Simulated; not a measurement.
# TmCd, PBE: a self-consistent calculation at fixed positions

Program: an electronic-structure code (development build), plane waves with its own PAW datasets. The cell is a known structure type with other elements put in, then strained and with its atoms displaced. It was generated, and needn't be a real material.

## Input

Lengths are in Å, energies in eV and positions fractional. Keys for the starting density, mixing and convergence are left out.

```yaml
crystal:
  lattice:
    - [3.471354, -0.104689, -0.05794]
    - [-0.104689, 3.51119, 0.018886]
    - [-0.05794, 0.018886, 3.712352]
  atoms:
    - { symbol: Tm, position: [0.47799, 0.530409, 0.5215] }
    - { symbol: Cd, position: [0.995935, 0.007059, 0.989924] }
kpoints:
  mp_grid: { grid: [5, 5, 5], shift: [0.0, 0.5, 0.5] }
magnetization:
  spin_polarized: false
scf:
  occupations: { method: fermi_dirac }
  lower_state_search: "off"
hamiltonian:
  pseudopotentials: { kind: paw }
  xc: pbe
basis:
  ecutwfc: 420
```

## Result

- Free energy: -21166.2933 eV per cell, -10583.1467 eV per atom (its zero depends on the PAW datasets)
- Energy extrapolated to zero smearing: -21166.1142 eV per cell
- Valence electrons: 43
- k-points at the start of the run: 63
- Spin: not polarised

Electrons near each atom are the smooth valence density's integral over a sphere (radii in Å: Tm 1.40, Cd 1.40). The spheres may overlap, only waves up to 11 Å⁻¹ are summed, and the values aren't ionic charges.

| Atom | Electrons |
|---|---|
| Tm 1 | 20.96 |
| Cd 2 | 18.96 |

Long-wave Fourier components of the smooth valence density, as its integral over the cell times exp(-iG·r), in electrons:

| h k l | d, Å | Re | Im |
|---|---|---|---|
| 0 0 1 | 3.711 | -2.18 | 3.34 |
| 0 1 0 | 3.506 | -1.99 | 2.60 |
| 1 0 0 | 3.465 | -2.13 | -1.97 |
| 1 0 -1 | 2.574 | 25.7 | 3.42 |
| 0 1 1 | 2.560 | 25.4 | -4.34 |
| 1 -1 0 | 2.542 | 25.2 | 5.42 |
| 0 1 -1 | 2.537 | 25.9 | -2.06 |
| 1 0 1 | 2.493 | 25.6 | 1.08 |
| 1 1 0 | 2.394 | 24.8 | -0.93 |
| 1 -1 -1 | 2.127 | -1.27 | -5.50 |
| 1 -1 1 | 2.068 | -2.44 | -1.07 |
| 1 1 -1 | 2.027 | -2.57 | -1.74 |
| 1 1 1 | 1.998 | -2.38 | 2.59 |
| 0 0 2 | 1.855 | 18.6 | -1.82 |

This state isn't known to be the ground state.
